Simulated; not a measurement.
# Zr6Al2Fe, a composed functional: a self-consistent calculation at fixed positions

Program: an electronic-structure code (development build), plane waves with its own PAW datasets. The cell is strained, with displaced atoms. It was generated, and needn't be a real material.

## Input

Lengths are in Å, energies in eV and positions fractional. Keys for the starting density, mixing and convergence are left out.

```yaml
crystal:
  lattice:
    - [8.083467, -0.006717, 0.009879]
    - [-4.047551, 7.047728, -0.010052]
    - [0.004191, -0.002505, 3.439536]
  atoms:
    - { symbol: Zr, position: [0.252038, 0.01955, 0.515178] }
    - { symbol: Zr, position: [0.776385, 0.795716, 0.503233] }
    - { symbol: Zr, position: [0.943564, 0.216735, 0.513435] }
    - { symbol: Al, position: [0.307005, 0.667813, 0.584947] }
    - { symbol: Al, position: [0.688895, 0.354825, 0.52891] }
    - { symbol: Fe, position: [0.01121, 0.025557, 0.015861] }
    - { symbol: Zr, position: [0.60948, 0.001195, 0.980639] }
    - { symbol: Zr, position: [0.389039, 0.392667, 0.008167] }
    - { symbol: Zr, position: [0.974863, 0.596408, 0.013535] }
kpoints:
  mp_grid: { grid: [2, 2, 3], shift: [0, 0, 0] }
magnetization:
  spin_polarized: false
scf:
  occupations: { method: fermi_dirac }
hamiltonian:
  pseudopotentials: { kind: paw }
  xc: { exchange: pbe, correlation: pbe, exx: { coeff: 0.22 } }
basis:
  ecutwfc: 420
```

## Result

The hybrid ran on the mesh above. Its free energy and density were then corrected to a 3×3×5 mesh, by adding the change that a PBE run showed between the two meshes.

- Free energy: -30668.3246 eV per cell, -3407.5916 eV per atom (its zero depends on the PAW datasets)
- Valence electrons: 94
- k-points at the start of the run: 8
- Spin: not polarised

Electrons near each atom are the smooth valence density's integral over a sphere (radii in Å: Zr 1.40, Al 1.40, Fe 1.40). The spheres may overlap, only waves up to 11 Å⁻¹ are summed, and the values aren't ionic charges.

| Atom | Electrons |
|---|---|
| Zr 1 | 9.94 |
| Zr 2 | 10.05 |
| Zr 3 | 10.14 |
| Al 4 | 2.02 |
| Al 5 | 2.19 |
| Fe 6 | 16.17 |
| Zr 7 | 9.97 |
| Zr 8 | 9.75 |
| Zr 9 | 9.89 |

Long-wave Fourier components of the smooth valence density, as its integral over the cell times exp(-iG·r), in electrons:

| h k l | d, Å | Re | Im |
|---|---|---|---|
| 0 1 0 | 7.044 | 21.4 | -4.35 |
| 1 -1 0 | 7.016 | 17.0 | 1.93 |
| 1 0 0 | 7.006 | 18.9 | 3.99 |
| 1 -2 0 | 4.064 | 1.69 | 6.81 |
| 1 1 0 | 4.058 | -0.12 | 2.06 |
| 2 -1 0 | 4.042 | -4.60 | -4.69 |
| 0 2 0 | 3.522 | 16.6 | -4.53 |
| 2 -2 0 | 3.508 | 13.6 | 0.68 |
| 2 0 0 | 3.503 | 11.9 | 7.41 |
| 0 0 1 | 3.439 | 10.5 | 0.70 |
| 0 1 -1 | 3.092 | -0.58 | -2.08 |
| 1 -1 1 | 3.092 | 2.76 | -1.65 |
| 1 0 1 | 3.089 | 1.93 | -3.75 |
| 0 1 1 | 3.089 | -0.26 | -0.68 |

This state isn't known to be the ground state.
